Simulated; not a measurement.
# Cd4Te4Zn2, a composed functional: a self-consistent calculation at fixed positions

Program: an electronic-structure code (development build), plane waves with its own PAW datasets. The cell is a known structure type with other elements put in, at an estimated volume, with no exact symmetry. It was generated, and needn't be a real material.

## Input

Lengths are in Å, energies in eV and positions fractional. Keys for the starting density, mixing and convergence are left out.

```yaml
crystal:
  lattice:
    - [-0.30187724, 0.0309845, 6.67132147]
    - [7.3772317, 0.13659286, -0.33672013]
    - [3.96990338, 6.86166869, -3.47103982]
  atoms:
    - { symbol: Cd, position: [0.190216, 0.165032, 0.32028] }
    - { symbol: Cd, position: [0.889771, 0.833867, 0.726101] }
    - { symbol: Cd, position: [0.348315, 0.467811, 0.723103] }
    - { symbol: Cd, position: [0.700924, 0.527078, 0.281129] }
    - { symbol: Te, position: [0.911012, 0.27996, 0.790019] }
    - { symbol: Te, position: [0.105095, 0.692847, 0.208102] }
    - { symbol: Te, position: [0.611032, 0.086873, 0.209004] }
    - { symbol: Te, position: [0.453304, 0.888583, 0.831986] }
    - { symbol: Zn, position: [0.256552, 0.004779, 0.990176] }
    - { symbol: Zn, position: [0.798394, 0.03369, 0.987619] }
kpoints:
  mp_grid: { grid: [3, 3, 3], shift: [0.5, 0.5, 0.5] }
magnetization:
  spin_polarized: false
scf:
  occupations: { method: fermi_dirac }
  lower_state_search: "off"
hamiltonian:
  pseudopotentials: { kind: paw }
  xc: { exchange: slater, correlation: pbe }
basis:
  ecutwfc: 420
```

## Result

- Free energy: -65745.8131 eV per cell, -6574.5813 eV per atom (its zero depends on the PAW datasets)
- Energy extrapolated to zero smearing: -65745.7441 eV per cell
- Valence electrons: 168
- k-points at the start of the run: 14
- Spin: not polarised

Electrons near each atom are the smooth valence density's integral over a sphere (radii in Å: Cd 1.40, Te 1.40, Zn 1.40). The spheres may overlap, only waves up to 11 Å⁻¹ are summed, and the values aren't ionic charges.

| Atom | Electrons |
|---|---|
| Cd 1 | 18.47 |
| Cd 2 | 18.49 |
| Cd 3 | 18.50 |
| Cd 4 | 18.48 |
| Te 5 | 14.30 |
| Te 6 | 14.04 |
| Te 7 | 13.98 |
| Te 8 | 14.03 |
| Zn 9 | 11.39 |
| Zn 10 | 11.73 |

Long-wave Fourier components of the smooth valence density, as its integral over the cell times exp(-iG·r), in electrons:

| h k l | d, Å | Re | Im |
|---|---|---|---|
| 0 0 1 | 6.805 | 22.6 | 1.84 |
| 0 1 1 | 6.574 | 17.5 | 6.44 |
| 0 1 0 | 6.366 | 19.4 | -2.02 |
| 1 0 0 | 6.004 | 6.11 | 0.47 |
| 1 0 -1 | 5.947 | -4.09 | 1.40 |
| 1 -1 -1 | 5.171 | 14.9 | -2.88 |
| 1 1 0 | 4.722 | -2.30 | 2.40 |
| 1 -1 -2 | 4.152 | -8.46 | -1.06 |
| 1 -1 0 | 4.083 | 10.0 | -2.38 |
| 1 1 1 | 3.941 | -11.0 | 9.96 |
| 0 1 2 | 3.928 | 41.1 | 5.22 |
| 1 1 -1 | 3.821 | 20.7 | -8.74 |
| 0 1 -1 | 3.796 | 34.8 | 1.59 |
| 1 0 1 | 3.769 | -0.79 | 5.61 |

This state isn't known to be the ground state.
